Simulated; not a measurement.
# F6Fe2, r2SCAN +U with spin-orbit coupling: a self-consistent calculation at fixed positions

Program: an electronic-structure code (development build), plane waves with its own PAW datasets. The cell is a known structure type with other elements put in, at an estimated volume. It was generated, and needn't be a real material.

## Input

Lengths are in Å, energies in eV and positions fractional. Keys for the starting density, mixing and convergence are left out.

```yaml
crystal:
  lattice:
    - [3.809267, 0.0, 0.0]
    - [0.0, 7.618534, 0.0]
    - [0.0, 0.0, 3.809267]
  atoms:
    - { symbol: F, position: [0.5, 0.0, 0.0] }
    - { symbol: F, position: [0.5, 0.5, 0.0] }
    - { symbol: F, position: [0.0, 0.25, 0.0] }
    - { symbol: F, position: [0.0, 0.75, 0.0] }
    - { symbol: F, position: [0.0, 0.0, 0.5] }
    - { symbol: F, position: [0.0, 0.5, 0.5] }
    - { symbol: Fe, position: [0.0, 0.0, 0.0], spin: 4, spin_axis: [0.0, 0.0, 1.0] }
    - { symbol: Fe, position: [0.0, 0.5, 0.0], spin: -4, spin_axis: [0.0, 0.0, 1.0] }
kpoints:
  mp_grid: { grid: [5, 3, 5], shift: [0.0, 0.0, 0.0] }
magnetization:
  noncollinear: true
  spin_orbit: true
scf:
  occupations: { method: gaussian, width: 0.1495 }
hamiltonian:
  pseudopotentials: { kind: paw_fr }
  xc: r2scan
  hubbard:
    projectors: all-electron-ortho-atomic
    sites: [{ species: Fe, l: d, u_eff: 1.49 }]
basis:
  ecutwfc: 500
```

## Result

- Free energy: -13829.8015 eV per cell, -1728.7252 eV per atom (its zero depends on the PAW datasets)
- Energy extrapolated to zero smearing: -13829.8015 eV per cell
- Valence electrons: 74
- k-points at the start of the run: 18
- Spin: spinor wavefunctions
- Total spin moment of the cell: about (0.0, 0.0, 0.0) μB

Electrons near each atom are the smooth valence density's integral over a sphere (radii in Å: F 0.96, Fe 1.40). The spheres may overlap, only waves up to 11 Å⁻¹ are summed, and the values aren't ionic charges. The spin moments are the program's own, under a smooth weight round each atom that overlaps its neighbours', so an atom can show some of a neighbour's spin and they needn't add up to the total.

| Atom | Electrons | Spin moment (x, y, z), μB |
|---|---|---|
| F 1 | 6.80 | 0.00, 0.00, 0.61 |
| F 2 | 6.80 | 0.00, 0.00, -0.61 |
| F 3 | 6.79 | 0.00, 0.00, 0.00 |
| F 4 | 6.79 | 0.00, 0.00, 0.00 |
| F 5 | 6.80 | 0.00, 0.00, 0.61 |
| F 6 | 6.80 | 0.00, 0.00, -0.61 |
| Fe 7 | 16.12 | 0.00, 0.00, 4.23 |
| Fe 8 | 16.12 | 0.00, 0.00, -4.23 |

Eigenvalues of the Hubbard occupation matrices (spin and orbital together):

- Fe 7 3d: 0.09 0.09 0.09 0.18 0.20 0.99 0.99 0.99 0.99 0.99
- Fe 8 3d: 0.09 0.09 0.09 0.18 0.20 0.99 0.99 0.99 0.99 0.99

Long-wave Fourier components of the smooth valence density, as its integral over the cell times exp(-iG·r), in electrons:

| h k l | d, Å | Re | Im |
|---|---|---|---|
| 0 0 1 | 3.809 | 36.6 | 0.00 |
| 0 2 0 | 3.809 | 36.7 | 0.00 |
| 1 0 0 | 3.809 | 36.6 | 0.00 |
| 0 2 1 | 2.694 | 10.4 | 0.00 |
| 0 2 -1 | 2.694 | 10.4 | 0.00 |
| 1 0 1 | 2.694 | 10.4 | 0.00 |
| 1 0 -1 | 2.694 | 10.4 | 0.00 |
| 1 2 0 | 2.694 | 10.4 | 0.00 |
| 1 -2 0 | 2.694 | 10.4 | 0.00 |
| 1 2 1 | 2.199 | -8.36 | 0.00 |
| 1 2 -1 | 2.199 | -8.36 | 0.00 |
| 1 -2 1 | 2.199 | -8.36 | 0.00 |
| 1 -2 -1 | 2.199 | -8.36 | 0.00 |
| 0 0 2 | 1.905 | 38.8 | 0.00 |

This state isn't known to be the ground state.
